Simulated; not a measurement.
# Mg2Au4Tb4, PBEsol: a self-consistent calculation at fixed positions

Program: an electronic-structure code (development build), plane waves with its own PAW datasets. The cell is a known structure type with other elements put in, then strained and with its atoms displaced. It was generated, and needn't be a real material.

## Input

Lengths are in Å, energies in eV and positions fractional. Keys for the starting density, mixing and convergence are left out.

```yaml
crystal:
  lattice:
    - [7.791157, -0.001558, -0.027858]
    - [-0.001558, 7.937236, 0.035822]
    - [-0.013902, 0.017877, 3.970539]
  atoms:
    - { symbol: Mg, position: [0.995164, 0.986987, 0.023032] }
    - { symbol: Mg, position: [0.507802, 0.497661, 0.971057] }
    - { symbol: Au, position: [0.351852, 0.902612, 0.966096] }
    - { symbol: Au, position: [0.117192, 0.367472, 0.970075] }
    - { symbol: Au, position: [0.628665, 0.130765, 0.990622] }
    - { symbol: Au, position: [0.880911, 0.624779, 0.988694] }
    - { symbol: Tb, position: [0.220564, 0.676325, 0.484757] }
    - { symbol: Tb, position: [0.352163, 0.189961, 0.44861] }
    - { symbol: Tb, position: [0.801537, 0.3181, 0.482604] }
    - { symbol: Tb, position: [0.656852, 0.844112, 0.443623] }
kpoints:
  mp_grid: { grid: [3, 3, 5], shift: [0.0, 0.5, 0.5] }
magnetization:
  spin_polarized: false
scf:
  occupations: { method: fermi_dirac, width: 0.0774 }
  lower_state_search: "off"
hamiltonian:
  pseudopotentials: { kind: paw }
  xc: pbesol
basis:
  ecutwfc: 420
```

## Result

- Free energy: -95187.1572 eV per cell, -9518.7157 eV per atom (its zero depends on the PAW datasets)
- Energy extrapolated to zero smearing: -95185.9119 eV per cell
- Valence electrons: 172
- k-points at the start of the run: 23
- Spin: not polarised

Electrons near each atom are the smooth valence density's integral over a sphere (radii in Å: Mg 1.40, Au 1.40, Tb 1.40). The spheres may overlap, only waves up to 11 Å⁻¹ are summed, and the values aren't ionic charges.

| Atom | Electrons |
|---|---|
| Mg 1 | 8.83 |
| Mg 2 | 8.90 |
| Au 3 | 17.97 |
| Au 4 | 17.86 |
| Au 5 | 18.03 |
| Au 6 | 17.84 |
| Tb 7 | 16.86 |
| Tb 8 | 16.90 |
| Tb 9 | 16.90 |
| Tb 10 | 16.85 |

Long-wave Fourier components of the smooth valence density, as its integral over the cell times exp(-iG·r), in electrons:

| h k l | d, Å | Re | Im |
|---|---|---|---|
| 0 1 0 | 7.937 | 3.17 | -4.76 |
| 1 0 0 | 7.791 | -8.00 | -0.53 |
| 1 -1 0 | 5.561 | -31.8 | -2.50 |
| 1 1 0 | 5.559 | -21.7 | 2.68 |
| 0 0 1 | 3.970 | 18.3 | -4.28 |
| 0 2 0 | 3.969 | -14.7 | 3.40 |
| 2 0 0 | 3.896 | -19.8 | 3.02 |
| 0 1 1 | 3.564 | 1.26 | -5.42 |
| 1 0 -1 | 3.548 | 6.95 | -1.97 |
| 0 1 -1 | 3.538 | 1.32 | 4.37 |
| 1 -2 0 | 3.537 | 0.36 | -2.42 |
| 1 2 0 | 3.536 | 2.04 | 2.90 |
| 1 0 1 | 3.527 | 13.5 | 2.35 |
| 2 -1 0 | 3.498 | 3.71 | 2.53 |

This state isn't known to be the ground state.
